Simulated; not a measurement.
# CdO, a composed functional: a self-consistent calculation at fixed positions

Program: an electronic-structure code (development build), plane waves with its own PAW datasets. The cell matches entry 1011096 of the Crystallography Open Database, at 0.973 times its volume per atom.

## Input

Lengths are in Å, energies in eV and positions fractional. Keys for the starting density, mixing and convergence are left out.

```yaml
crystal:
  lattice:
    - [0.0, 2.34112994, 2.34112994]
    - [2.34112994, 0.0, 2.34112994]
    - [2.34112994, 2.34112994, 0.0]
  atoms:
    - { symbol: Cd, position: [0.0, 0.0, 0.0] }
    - { symbol: O, position: [0.5, 0.5, 0.5] }
kpoints:
  mp_grid: { grid: [7, 7, 7], shift: [0.0, 0.0, 0.0] }
magnetization:
  spin_polarized: false
scf:
  occupations: { method: fermi_dirac }
  lower_state_search: "off"
hamiltonian:
  pseudopotentials: { kind: paw }
  xc: { exchange: { slater: 0.81, rpw86: 0.19 }, correlation: pbe }
basis:
  ecutwfc: 420
```

## Result

- Free energy: -8660.6243 eV per cell, -4330.3121 eV per atom (its zero depends on the PAW datasets)
- Energy extrapolated to zero smearing: -8660.6227 eV per cell
- Valence electrons: 26
- k-points at the start of the run: 20
- Spin: not polarised

Electrons near each atom are the smooth valence density's integral over a sphere (radii in Å: Cd 1.40, O 0.95). The spheres may overlap, only waves up to 11 Å⁻¹ are summed, and the values aren't ionic charges.

| Atom | Electrons |
|---|---|
| Cd 1 | 18.75 |
| O 2 | 5.53 |

Long-wave Fourier components of the smooth valence density, as its integral over the cell times exp(-iG·r), in electrons:

| h k l | d, Å | Re | Im |
|---|---|---|---|
| 0 0 1 | 2.703 | 8.36 | 0.00 |
| 0 1 0 | 2.703 | 8.36 | 0.00 |
| 1 0 0 | 2.703 | 8.36 | 0.00 |
| 1 1 1 | 2.703 | 8.36 | 0.00 |
| 0 1 1 | 2.341 | 14.6 | 0.00 |
| 1 0 1 | 2.341 | 14.6 | 0.00 |
| 1 1 0 | 2.341 | 14.6 | 0.00 |
| 0 1 -1 | 1.655 | 9.19 | 0.00 |
| 1 0 -1 | 1.655 | 9.19 | 0.00 |
| 1 1 2 | 1.655 | 9.19 | 0.00 |
| 1 2 1 | 1.655 | 9.19 | 0.00 |
| 1 -1 0 | 1.655 | 9.19 | 0.00 |
| 2 1 1 | 1.655 | 9.19 | 0.00 |
| 1 1 -1 | 1.412 | 3.69 | 0.00 |

This state isn't known to be the ground state.
